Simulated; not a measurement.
# P2Cu3Na3, PBE: a self-consistent calculation at fixed positions

Program: an electronic-structure code (development build), plane waves with its own PAW datasets. The cell is a known structure type with other elements put in, at an estimated volume. It was generated, and needn't be a real material.

## Input

Lengths are in Å, energies in eV and positions fractional. Keys for the starting density, mixing and convergence are left out.

```yaml
crystal:
  lattice:
    - [2.572344, 4.455426, 0.0]
    - [-2.572344, 4.455426, 0.0]
    - [0.0, -2.970284, 5.975151]
  atoms:
    - { symbol: P, position: [0.7434, 0.7434, 0.2302] }
    - { symbol: P, position: [0.2566, 0.2566, 0.7698] }
    - { symbol: Cu, position: [0.5, 0.5, 0.0] }
    - { symbol: Cu, position: [0.0, 0.5, 0.0] }
    - { symbol: Cu, position: [0.5, 0.0, 0.0] }
    - { symbol: Na, position: [0.5, 0.5, 0.5] }
    - { symbol: Na, position: [0.0925, 0.0925, 0.2775] }
    - { symbol: Na, position: [0.9075, 0.9075, 0.7225] }
kpoints:
  mp_grid: { grid: [4, 4, 3], shift: [0.5, 0.5, 0.5] }
magnetization:
  spin_polarized: false
scf:
  occupations: { method: fermi_dirac }
  lower_state_search: "off"
hamiltonian:
  pseudopotentials: { kind: paw }
  xc: pbe
basis:
  ecutwfc: 420
```

## Result

- Free energy: -25846.9928 eV per cell, -3230.8741 eV per atom (its zero depends on the PAW datasets)
- Energy extrapolated to zero smearing: -25846.9910 eV per cell
- Valence electrons: 94
- k-points at the start of the run: 16
- Spin: not polarised

Electrons near each atom are the smooth valence density's integral over a sphere (radii in Å: P 1.39, Cu 1.40, Na 1.40). The spheres may overlap, only waves up to 11 Å⁻¹ are summed, and the values aren't ionic charges.

| Atom | Electrons |
|---|---|
| P 1 | 5.56 |
| P 2 | 5.56 |
| Cu 3 | 19.32 |
| Cu 4 | 19.32 |
| Cu 5 | 19.32 |
| Na 6 | 8.22 |
| Na 7 | 8.38 |
| Na 8 | 8.38 |

Long-wave Fourier components of the smooth valence density, as its integral over the cell times exp(-iG·r), in electrons:

| h k l | d, Å | Re | Im |
|---|---|---|---|
| 0 0 1 | 5.975 | 43.0 | 0.00 |
| 0 1 0 | 4.324 | -11.7 | 0.00 |
| 1 0 0 | 4.324 | -11.7 | 0.00 |
| 1 1 -1 | 4.324 | -11.7 | 0.00 |
| 0 1 -1 | 3.990 | -8.89 | 0.00 |
| 1 0 -1 | 3.990 | -8.89 | 0.00 |
| 1 1 0 | 3.990 | -8.89 | 0.00 |
| 1 1 -2 | 3.160 | -13.4 | 0.00 |
| 0 1 1 | 3.160 | -13.4 | 0.00 |
| 1 0 1 | 3.160 | -13.4 | 0.00 |
| 0 0 2 | 2.988 | 34.1 | 0.00 |
| 0 1 -2 | 2.793 | -33.6 | 0.00 |
| 1 0 -2 | 2.793 | -33.6 | 0.00 |
| 1 1 1 | 2.793 | -33.6 | 0.00 |

This state isn't known to be the ground state.
